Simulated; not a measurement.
# Al3Er2Sn2, a composed functional: a self-consistent calculation at fixed positions

Program: an electronic-structure code (development build), plane waves with its own PAW datasets. The cell is a known structure type with other elements put in, at an estimated volume. It was generated, and needn't be a real material.

## Input

Lengths are in Å, energies in eV and positions fractional. Keys for the starting density, mixing and convergence are left out.

```yaml
crystal:
  lattice:
    - [0.0, 4.205571, 0.0]
    - [5.278537, -2.102786, 0.0]
    - [1.273096, 0.0, -6.758375]
  atoms:
    - { symbol: Al, position: [0.3052, 0.6104, 0.8659] }
    - { symbol: Al, position: [0.6948, 0.3896, 0.1341] }
    - { symbol: Er, position: [0.61937, 0.23874, 0.67742] }
    - { symbol: Er, position: [0.38063, 0.76126, 0.32258] }
    - { symbol: Sn, position: [0.0936, 0.1872, 0.3617] }
    - { symbol: Sn, position: [0.9064, 0.8128, 0.6383] }
    - { symbol: Al, position: [0.0, 0.0, 0.0] }
kpoints:
  mp_grid: { grid: [5, 4, 3], shift: [0.0, 0.5, 0.0] }
magnetization:
  spin_polarized: false
scf:
  occupations: { method: fermi_dirac }
  lower_state_search: "off"
hamiltonian:
  pseudopotentials: { kind: paw }
  xc: { exchange: rpbe, correlation: pbe }
basis:
  ecutwfc: 420
```

## Result

- Free energy: -37883.5313 eV per cell, -5411.9330 eV per atom (its zero depends on the PAW datasets)
- Energy extrapolated to zero smearing: -37882.9736 eV per cell
- Valence electrons: 81
- k-points at the start of the run: 30
- Spin: not polarised

Electrons near each atom are the smooth valence density's integral over a sphere (radii in Å: Al 1.40, Er 1.40, Sn 1.40). The spheres may overlap, only waves up to 11 Å⁻¹ are summed, and the values aren't ionic charges.

| Atom | Electrons |
|---|---|
| Al 1 | 2.00 |
| Al 2 | 2.00 |
| Er 3 | 20.08 |
| Er 4 | 20.08 |
| Sn 5 | 12.67 |
| Sn 6 | 12.67 |
| Al 7 | 1.95 |

Long-wave Fourier components of the smooth valence density, as its integral over the cell times exp(-iG·r), in electrons:

| h k l | d, Å | Re | Im |
|---|---|---|---|
| 0 0 1 | 6.758 | -28.3 | 0.00 |
| 0 1 0 | 5.187 | 10.4 | 0.00 |
| 0 1 1 | 4.541 | 9.03 | 0.00 |
| 1 0 0 | 3.897 | -7.74 | 0.00 |
| 1 -1 0 | 3.897 | -7.74 | 0.00 |
| 0 1 -1 | 3.790 | -20.9 | 0.00 |
| 1 0 1 | 3.483 | -25.2 | 0.00 |
| 1 -1 -1 | 3.483 | -25.2 | 0.00 |
| 0 0 2 | 3.379 | -21.5 | 0.00 |
| 1 0 -1 | 3.279 | 26.0 | 0.00 |
| 1 -1 1 | 3.279 | 26.0 | 0.00 |
| 0 1 2 | 3.107 | -10.5 | 0.00 |
| 1 1 0 | 2.671 | 14.5 | 0.00 |
| 1 -2 0 | 2.671 | 14.6 | 0.00 |

This state isn't known to be the ground state.
